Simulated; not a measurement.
# TiO, a composed functional: a self-consistent calculation at fixed positions

Program: an electronic-structure code (development build), plane waves with its own PAW datasets. The cell is a known structure type with other elements put in, then strained and with its atoms displaced. It was generated, and needn't be a real material.

## Input

Lengths are in Å, energies in eV and positions fractional. Keys for the starting density, mixing and convergence are left out.

```yaml
crystal:
  lattice:
    - [0.015225, 2.161803, 2.157273]
    - [2.22429, -0.016357, 2.188855]
    - [2.135405, 2.1045, 0.072528]
  atoms:
    - { symbol: Ti, position: [0.99127, 0.98904, 0.036959] }
    - { symbol: O, position: [0.496113, 0.407697, 0.574166] }
kpoints:
  mp_grid: { grid: [7, 7, 7], shift: [0.0, 0.0, 0.0] }
magnetization:
  spin_polarized: false
scf:
  occupations: { method: fermi_dirac }
  lower_state_search: "off"
hamiltonian:
  pseudopotentials: { kind: paw }
  xc: { exchange: { pbe: 0.65, rpbe: 0.35 }, correlation: lda }
basis:
  ecutwfc: 420
```

## Result

- Free energy: -3101.9394 eV per cell, -1550.9697 eV per atom (its zero depends on the PAW datasets)
- Energy extrapolated to zero smearing: -3101.9220 eV per cell
- Valence electrons: 18
- k-points at the start of the run: 172
- Spin: not polarised

Electrons near each atom are the smooth valence density's integral over a sphere (radii in Å: Ti 1.40, O 0.95). The spheres may overlap, only waves up to 11 Å⁻¹ are summed, and the values aren't ionic charges.

| Atom | Electrons |
|---|---|
| Ti 1 | 11.48 |
| O 2 | 5.84 |

Long-wave Fourier components of the smooth valence density, as its integral over the cell times exp(-iG·r), in electrons:

| h k l | d, Å | Re | Im |
|---|---|---|---|
| 0 1 0 | 2.534 | 3.08 | -1.77 |
| 1 1 1 | 2.509 | 2.41 | -1.25 |
| 1 0 0 | 2.486 | 2.37 | 0.25 |
| 0 0 1 | 2.398 | 2.51 | 0.32 |
| 0 1 1 | 2.169 | 8.73 | -0.51 |
| 1 0 1 | 2.140 | 8.27 | -2.37 |
| 1 1 0 | 2.135 | 8.01 | 2.54 |
| 1 2 1 | 1.560 | 4.79 | 1.22 |
| 1 -1 0 | 1.551 | 4.93 | -1.11 |
| 2 1 1 | 1.527 | 5.02 | 0.15 |
| 1 1 2 | 1.498 | 4.57 | -1.59 |
| 0 1 -1 | 1.496 | 3.76 | 2.49 |
| 1 0 -1 | 1.486 | 4.41 | 1.69 |
| 0 2 1 | 1.333 | 1.22 | -1.07 |

This state isn't known to be the ground state.
